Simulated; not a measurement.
# Zr3Cu2S8, a composed functional: a self-consistent calculation at fixed positions

Program: an electronic-structure code (development build), plane waves with its own PAW datasets. The cell is a crystal's, with a point defect. It was generated, and needn't be a real material.

## Input

Lengths are in Å, energies in eV and positions fractional. Keys for the starting density, mixing and convergence are left out.

```yaml
crystal:
  lattice:
    - [-0.048743, 5.283308, 5.270372]
    - [5.190158, 0.01969, 5.201939]
    - [5.247714, 5.272431, -0.037866]
  atoms:
    - { symbol: Zr, position: [0.62552, 0.625006, 0.622701] }
    - { symbol: Zr, position: [0.124715, 0.619275, 0.632016] }
    - { symbol: Zr, position: [0.621474, 0.124971, 0.634167] }
    - { symbol: Cu, position: [0.000508, 0.993084, 0.001846] }
    - { symbol: Cu, position: [0.257621, 0.242667, 0.254956] }
    - { symbol: S, position: [0.37841, 0.377249, 0.376871] }
    - { symbol: S, position: [0.380111, 0.872063, 0.871323] }
    - { symbol: S, position: [0.368115, 0.372931, 0.877508] }
    - { symbol: S, position: [0.877348, 0.380506, 0.873069] }
    - { symbol: S, position: [0.879219, 0.361682, 0.383048] }
    - { symbol: S, position: [0.880705, 0.870496, 0.874888] }
    - { symbol: S, position: [0.368832, 0.880557, 0.372441] }
    - { symbol: S, position: [0.876793, 0.876384, 0.368738] }
kpoints:
  mp_grid: { grid: [3, 3, 3], shift: [0.5, 0.0, 0.0] }
magnetization:
  spin_polarized: false
scf:
  occupations: { method: fermi_dirac, width: 0.1221 }
  lower_state_search: "off"
hamiltonian:
  pseudopotentials: { kind: paw }
  xc: { exchange: { slater: 0.63, b88: 0.37 }, correlation: lyp }
basis:
  ecutwfc: 420
```

## Result

- Free energy: -32407.2099 eV per cell, -2492.8623 eV per atom (its zero depends on the PAW datasets)
- Energy extrapolated to zero smearing: -32407.0261 eV per cell
- Valence electrons: 122
- k-points at the start of the run: 14
- Spin: not polarised

Electrons near each atom are the smooth valence density's integral over a sphere (radii in Å: Zr 1.40, Cu 1.40, S 1.32). The spheres may overlap, only waves up to 11 Å⁻¹ are summed, and the values aren't ionic charges.

| Atom | Electrons |
|---|---|
| Zr 1 | 9.87 |
| Zr 2 | 9.93 |
| Zr 3 | 9.92 |
| Cu 4 | 18.70 |
| Cu 5 | 18.74 |
| S 6 | 5.27 |
| S 7 | 5.27 |
| S 8 | 5.42 |
| S 9 | 5.27 |
| S 10 | 5.26 |
| S 11 | 5.30 |
| S 12 | 5.30 |
| S 13 | 5.38 |

Long-wave Fourier components of the smooth valence density, as its integral over the cell times exp(-iG·r), in electrons:

| h k l | d, Å | Re | Im |
|---|---|---|---|
| 1 0 0 | 6.118 | 10.2 | -11.3 |
| 0 0 1 | 6.101 | -2.97 | 3.40 |
| 1 1 1 | 6.042 | 10.5 | 11.2 |
| 0 1 0 | 6.012 | 11.5 | -10.3 |
| 1 0 1 | 5.268 | 0.16 | -7.77 |
| 1 1 0 | 5.254 | -0.57 | 9.60 |
| 0 1 1 | 5.242 | 0.15 | -8.58 |
| 1 0 -1 | 3.749 | 38.6 | -0.11 |
| 2 1 1 | 3.731 | 24.2 | -0.09 |
| 1 1 2 | 3.719 | 38.4 | -2.02 |
| 1 -1 0 | 3.713 | 24.1 | -2.08 |
| 0 1 -1 | 3.709 | 38.3 | 3.13 |
| 1 2 1 | 3.674 | 24.1 | 2.83 |
| 2 1 0 | 3.191 | 20.3 | 20.0 |

This state isn't known to be the ground state.
